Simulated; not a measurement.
# Sr2H2In2, r2SCAN: a self-consistent calculation at fixed positions

Program: an electronic-structure code (development build), plane waves with its own PAW datasets. The cell is a known structure type with other elements put in, then strained and with its atoms displaced. It was generated, and needn't be a real material.

## Input

Lengths are in Å, energies in eV and positions fractional. Keys for the starting density, mixing and convergence are left out.

```yaml
crystal:
  lattice:
    - [4.00556, -0.007415, 0.00117]
    - [-0.007415, 3.980814, 0.008127]
    - [0.002261, 0.01571, 7.772399]
  atoms:
    - { symbol: Sr, position: [0.988077, 0.499753, 0.193802] }
    - { symbol: Sr, position: [0.484119, 0.000171, 0.799353] }
    - { symbol: H, position: [0.978911, 0.991374, 0.991198] }
    - { symbol: H, position: [0.513615, 0.481425, 0.001609] }
    - { symbol: In, position: [0.016273, 0.478342, 0.705563] }
    - { symbol: In, position: [0.515456, 0.003946, 0.301698] }
kpoints:
  mp_grid: { grid: [5, 5, 3], shift: [0.0, 0.5, 0.0] }
magnetization:
  spin_polarized: false
scf:
  occupations: { method: fermi_dirac }
  lower_state_search: "off"
hamiltonian:
  pseudopotentials: { kind: paw }
  xc: r2scan
basis:
  ecutwfc: 500
```

## Result

- Free energy: -18364.5521 eV per cell, -3060.7587 eV per atom (its zero depends on the PAW datasets)
- Energy extrapolated to zero smearing: -18364.4952 eV per cell
- Valence electrons: 48
- k-points at the start of the run: 38
- Spin: not polarised

Electrons near each atom are the smooth valence density's integral over a sphere (radii in Å: Sr 1.40, H 0.66, In 1.40). The spheres may overlap, only waves up to 11 Å⁻¹ are summed, and the values aren't ionic charges.

| Atom | Electrons |
|---|---|
| Sr 1 | 8.21 |
| Sr 2 | 8.23 |
| H 3 | 0.63 |
| H 4 | 0.63 |
| In 5 | 11.54 |
| In 6 | 11.53 |

Long-wave Fourier components of the smooth valence density, as its integral over the cell times exp(-iG·r), in electrons:

| h k l | d, Å | Re | Im |
|---|---|---|---|
| 0 0 1 | 7.772 | 0.56 | 0.32 |
| 0 1 0 | 3.981 | 0.08 | -1.57 |
| 0 0 2 | 3.886 | -22.7 | 0.36 |
| 1 0 1 | 3.561 | 3.15 | 6.17 |
| 1 0 -1 | 3.560 | -1.97 | -5.89 |
| 0 1 1 | 3.549 | 0.31 | -5.51 |
| 0 1 -1 | 3.537 | -1.53 | 6.18 |
| 1 -1 0 | 2.829 | -20.9 | 1.39 |
| 1 1 0 | 2.818 | -21.0 | 0.06 |
| 1 0 2 | 2.790 | -0.50 | -12.7 |
| 1 0 -2 | 2.788 | 0.22 | 13.4 |
| 0 1 2 | 2.786 | -0.33 | 14.1 |
| 0 1 -2 | 2.775 | 0.49 | -12.2 |
| 1 -1 -1 | 2.660 | 3.57 | -0.97 |

This state isn't known to be the ground state.
